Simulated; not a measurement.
# YbH6, a composed functional: a self-consistent calculation at fixed positions

Program: an electronic-structure code (development build), plane waves with its own PAW datasets. The system is an isolated atom, molecule or cluster in a periodic box.

## Input

Lengths are in Å, energies in eV and positions fractional. Keys for the starting density, mixing and convergence are left out.

```yaml
crystal:
  lattice:
    - [14.283581, 0.0, 0.0]
    - [0.0, 14.103542, 0.0]
    - [0.0, 0.0, 13.828935]
  atoms:
    - { symbol: Yb, position: [0.499030311, 0.494913921, 0.497464271], spin: 1 }
    - { symbol: H, position: [0.564821983, 0.562681436, 0.624451527] }
    - { symbol: H, position: [0.478641863, 0.36823624, 0.579830702] }
    - { symbol: H, position: [0.428368139, 0.430296046, 0.375548473] }
    - { symbol: H, position: [0.526607804, 0.63176376, 0.418514221] }
    - { symbol: H, position: [0.636405226, 0.444204445, 0.453257132] }
    - { symbol: H, position: [0.363594774, 0.551810531, 0.548082178] }
kpoints:
  mp_grid: { grid: [1, 1, 1], shift: [0.0, 0.0, 0.0] }
magnetization:
  spin_polarized: true
scf:
  occupations: { method: gaussian, width: 0.068 }
hamiltonian:
  pseudopotentials: { kind: paw }
  xc: { exchange: { rpw86: 0.82, slater: 0.18 }, correlation: vwn5 }
basis:
  ecutwfc: 420
```

## Result

- Free energy: -13968.3089 eV per cell, -1995.4727 eV per atom (its zero depends on the PAW datasets)
- Energy extrapolated to zero smearing: -13968.2873 eV per cell
- Valence electrons: 30
- k-points at the start of the run: 1
- Spin: collinear
- Total spin moment of the cell: about 4.0 μB

Electrons near each atom are the smooth valence density's integral over a sphere (radii in Å: Yb 1.40, H 0.66). The spheres may overlap, only waves up to 11 Å⁻¹ are summed, and the values aren't ionic charges. The spin moments are the program's own, from other spheres that don't overlap.

| Atom | Electrons | Spin moment, μB |
|---|---|---|
| Yb 1 | 21.88 | 0.62 |
| H 2 | 0.55 | 0.43 |
| H 3 | 0.56 | 0.38 |
| H 4 | 0.56 | 0.38 |
| H 5 | 0.54 | 0.45 |
| H 6 | 0.56 | 0.40 |
| H 7 | 0.55 | 0.42 |

Long-wave Fourier components of the smooth valence density, as its integral over the cell times exp(-iG·r), in electrons:

| h k l | d, Å | Re | Im |
|---|---|---|---|
| 1 0 0 | 14.284 | -28.4 | -0.15 |
| 0 1 0 | 14.104 | -28.3 | -0.83 |
| 0 0 1 | 13.829 | -28.3 | -0.37 |
| 1 1 0 | 10.036 | 26.8 | 0.94 |
| 1 -1 0 | 10.036 | 26.9 | -0.64 |
| 1 0 1 | 9.935 | 26.9 | 0.48 |
| 1 0 -1 | 9.935 | 26.9 | -0.21 |
| 0 1 1 | 9.874 | 26.8 | 1.14 |
| 0 1 -1 | 9.874 | 27.0 | 0.45 |
| 1 1 1 | 8.122 | -25.7 | -1.19 |
| 1 1 -1 | 8.122 | -25.6 | -0.61 |
| 1 -1 1 | 8.122 | -25.5 | 0.27 |
| 1 -1 -1 | 8.122 | -25.6 | 0.99 |
| 2 0 0 | 7.142 | 24.5 | 0.27 |

This state isn't known to be the ground state.
